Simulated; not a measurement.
# K2P2Mn2, r2SCAN: a self-consistent calculation at fixed positions

Program: an electronic-structure code (development build), plane waves with its own PAW datasets. The cell matches entry 1521902 of the Crystallography Open Database, at 1.026 times its volume per atom.

## Input

Lengths are in Å, energies in eV and positions fractional. Keys for the starting density, mixing and convergence are left out.

```yaml
crystal:
  lattice:
    - [4.271068, 0.0, 0.0]
    - [0.0, 4.271068, 0.0]
    - [0.0, 0.0, 7.681911]
  atoms:
    - { symbol: K, position: [0.0, 0.5, 0.644] }
    - { symbol: K, position: [0.5, 0.0, 0.356] }
    - { symbol: P, position: [0.0, 0.5, 0.182] }
    - { symbol: P, position: [0.5, 0.0, 0.818] }
    - { symbol: Mn, position: [0.0, 0.0, 0.0] }
    - { symbol: Mn, position: [0.5, 0.5, 0.0] }
kpoints:
  mp_grid: { grid: [4, 4, 3], shift: [0.5, 0.5, 0.0] }
magnetization:
  spin_polarized: false
scf:
  occupations: { method: fermi_dirac, width: 0.0112 }
  lower_state_search: "off"
hamiltonian:
  pseudopotentials: { kind: paw }
  xc: r2scan
basis:
  ecutwfc: 500
```

## Result

- Free energy: -12410.3423 eV per cell, -2068.3904 eV per atom (its zero depends on the PAW datasets)
- Energy extrapolated to zero smearing: -12410.3423 eV per cell
- Valence electrons: 58
- k-points at the start of the run: 6
- Spin: not polarised

Electrons near each atom are the smooth valence density's integral over a sphere (radii in Å: K 1.40, P 1.39, Mn 1.40). The spheres may overlap, only waves up to 11 Å⁻¹ are summed, and the values aren't ionic charges.

| Atom | Electrons |
|---|---|
| K 1 | 7.86 |
| K 2 | 7.86 |
| P 3 | 4.45 |
| P 4 | 4.45 |
| Mn 5 | 14.24 |
| Mn 6 | 14.24 |

Long-wave Fourier components of the smooth valence density, as its integral over the cell times exp(-iG·r), in electrons:

| h k l | d, Å | Re | Im |
|---|---|---|---|
| 0 0 1 | 7.682 | 22.0 | 0.00 |
| 0 0 2 | 3.841 | 16.8 | 0.00 |
| 0 1 1 | 3.733 | 0.00 | -4.51 |
| 0 1 -1 | 3.733 | 0.00 | 4.51 |
| 1 0 1 | 3.733 | 0.00 | 4.51 |
| 1 0 -1 | 3.733 | 0.00 | -4.51 |
| 1 1 0 | 3.020 | 7.03 | 0.00 |
| 1 -1 0 | 3.020 | 7.03 | 0.00 |
| 0 1 2 | 2.856 | 0.00 | 11.6 |
| 0 1 -2 | 2.856 | 0.00 | -11.6 |
| 1 0 2 | 2.856 | 0.00 | -11.6 |
| 1 0 -2 | 2.856 | 0.00 | 11.6 |
| 1 1 1 | 2.811 | 24.7 | 0.00 |
| 1 1 -1 | 2.811 | 24.7 | 0.00 |

This state isn't known to be the ground state.
